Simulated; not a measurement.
# La6I6Ru2, revPBE +U: a self-consistent calculation at fixed positions

Program: an electronic-structure code (development build), plane waves with its own PAW datasets. The cell is strained, with displaced atoms. It was generated, and needn't be a real material.

## Input

Lengths are in Å, energies in eV and positions fractional. Keys for the starting density, mixing and convergence are left out.

```yaml
crystal:
  lattice:
    - [9.77804421, 0.08386717, 0.07812176]
    - [0.03901982, 4.54159716, -0.02573485]
    - [-0.67586126, -0.08053957, 12.57307309]
  atoms:
    - { symbol: La, position: [0.09918542, 0.25268798, 0.8904657] }
    - { symbol: La, position: [0.9056393, 0.74715918, 0.10943433] }
    - { symbol: La, position: [0.119058, 0.24891868, 0.33815967] }
    - { symbol: La, position: [0.87957722, 0.75520026, 0.66114474] }
    - { symbol: La, position: [0.32047444, 0.74744992, 0.1236154] }
    - { symbol: La, position: [0.6793471, 0.25308737, 0.87767796] }
    - { symbol: I, position: [0.39362871, 0.75270051, 0.85996731] }
    - { symbol: I, position: [0.60590707, 0.25245701, 0.13562665] }
    - { symbol: I, position: [0.37763297, 0.75782274, 0.38171773] }
    - { symbol: I, position: [0.62292117, 0.25457654, 0.61477236] }
    - { symbol: I, position: [0.13817854, 0.25136195, 0.6181533] }
    - { symbol: I, position: [0.86442745, 0.74650681, 0.37988697] }
    - { symbol: Ru, position: [0.11520729, 0.25171775, 0.12444143] }
    - { symbol: Ru, position: [0.88509084, 0.74647877, 0.87456601] }
kpoints:
  mp_grid: { grid: [2, 4, 2], shift: [0.5, 0.0, 0.0] }
magnetization:
  spin_polarized: false
scf:
  occupations: { method: fermi_dirac }
  lower_state_search: "off"
hamiltonian:
  pseudopotentials: { kind: paw }
  xc: revpbe
  hubbard:
    projectors: all-electron-ortho-atomic
    sites: [{ species: Ru, l: d, u_eff: 3.79 }]
basis:
  ecutwfc: 420
```

## Result

- Free energy: -94434.6051 eV per cell, -6745.3289 eV per atom (its zero depends on the PAW datasets)
- Energy extrapolated to zero smearing: -94434.4735 eV per cell
- Valence electrons: 200
- k-points at the start of the run: 8
- Spin: not polarised

Electrons near each atom are the smooth valence density's integral over a sphere (radii in Å: La 1.40, I 1.40, Ru 1.40). The spheres may overlap, only waves up to 11 Å⁻¹ are summed, and the values aren't ionic charges.

| Atom | Electrons |
|---|---|
| La 1 | 8.18 |
| La 2 | 8.19 |
| La 3 | 8.24 |
| La 4 | 8.24 |
| La 5 | 8.16 |
| La 6 | 8.16 |
| I 7 | 15.12 |
| I 8 | 15.13 |
| I 9 | 15.12 |
| I 10 | 15.12 |
| I 11 | 15.13 |
| I 12 | 15.13 |
| Ru 13 | 15.27 |
| Ru 14 | 15.26 |

Eigenvalues of the Hubbard occupation matrices (for one spin):

- Ru 13 4d: 0.69 0.71 0.75 0.83 0.85
- Ru 14 4d: 0.70 0.71 0.75 0.83 0.85

Long-wave Fourier components of the smooth valence density, as its integral over the cell times exp(-iG·r), in electrons:

| h k l | d, Å | Re | Im |
|---|---|---|---|
| 0 0 1 | 12.577 | 14.6 | -0.13 |
| 1 0 0 | 9.767 | 17.6 | -0.38 |
| 1 0 -1 | 7.890 | 14.3 | 0.26 |
| 1 0 1 | 7.550 | -12.3 | -0.32 |
| 0 0 2 | 6.289 | -3.18 | -0.08 |
| 1 0 -2 | 5.401 | -1.09 | 0.50 |
| 1 0 2 | 5.181 | 1.17 | 0.77 |
| 2 0 0 | 4.884 | 3.38 | -0.09 |
| 2 0 -1 | 4.624 | 4.15 | 0.39 |
| 0 1 0 | 4.541 | -0.75 | -0.02 |
| 2 0 1 | 4.484 | 7.16 | -0.83 |
| 0 1 -1 | 4.287 | -3.99 | 0.14 |
| 0 1 1 | 4.255 | 2.66 | -0.28 |
| 0 0 3 | 4.192 | -10.5 | -0.10 |

This state isn't known to be the ground state.
